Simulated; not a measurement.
# SrAs, PBE: a self-consistent calculation at fixed positions

Program: an electronic-structure code (development build), plane waves with its own PAW datasets. The cell is a known structure type with other elements put in, then strained and with its atoms displaced. It was generated, and needn't be a real material.

## Input

Lengths are in Å, energies in eV and positions fractional. Keys for the starting density, mixing and convergence are left out.

```yaml
crystal:
  lattice:
    - [-0.057, 3.004461, 3.048288]
    - [3.04616, 0.003898, 2.98739]
    - [3.045516, 2.942918, 0.004543]
  atoms:
    - { symbol: Sr, position: [0.02033, 0.969384, 0.032651] }
    - { symbol: As, position: [0.434923, 0.535402, 0.503362] }
kpoints:
  mp_grid: { grid: [5, 5, 5], shift: [0.0, 0.5, 0.5] }
magnetization:
  spin_polarized: false
scf:
  occupations: { method: fermi_dirac }
  lower_state_search: "off"
hamiltonian:
  pseudopotentials: { kind: paw }
  xc: pbe
basis:
  ecutwfc: 420
```

## Result

- Free energy: -8401.2851 eV per cell, -4200.6425 eV per atom (its zero depends on the PAW datasets)
- Energy extrapolated to zero smearing: -8401.2401 eV per cell
- Valence electrons: 25
- k-points at the start of the run: 63
- Spin: not polarised

Electrons near each atom are the smooth valence density's integral over a sphere (radii in Å: Sr 1.40, As 1.40). The spheres may overlap, only waves up to 11 Å⁻¹ are summed, and the values aren't ionic charges.

| Atom | Electrons |
|---|---|
| Sr 1 | 8.19 |
| As 2 | 14.08 |

Long-wave Fourier components of the smooth valence density, as the integral over the cell of the density times exp(-iG·r), in electrons:

| h k l | d, Å | Re | Im |
|---|---|---|---|
| 1 0 0 | 3.556 | -4.74 | -5.16 |
| 1 1 1 | 3.469 | -5.50 | -2.59 |
| 0 1 0 | 3.462 | -5.43 | 3.48 |
| 0 0 1 | 3.460 | -5.71 | -0.88 |
| 0 1 1 | 3.074 | 14.7 | -2.55 |
| 1 1 0 | 3.015 | 14.6 | 2.19 |
| 1 0 1 | 2.971 | 13.6 | 2.36 |
| 1 0 -1 | 2.172 | 9.78 | 3.43 |
| 1 -1 0 | 2.156 | 8.79 | 3.67 |
| 2 1 1 | 2.139 | 8.99 | 3.43 |
| 1 2 1 | 2.133 | 10.3 | -0.29 |
| 1 1 2 | 2.116 | 9.94 | 0.20 |
| 0 1 -1 | 2.094 | 9.69 | -0.51 |
| 1 -1 -1 | 1.867 | -3.29 | -4.23 |

This state isn't known to be the ground state.
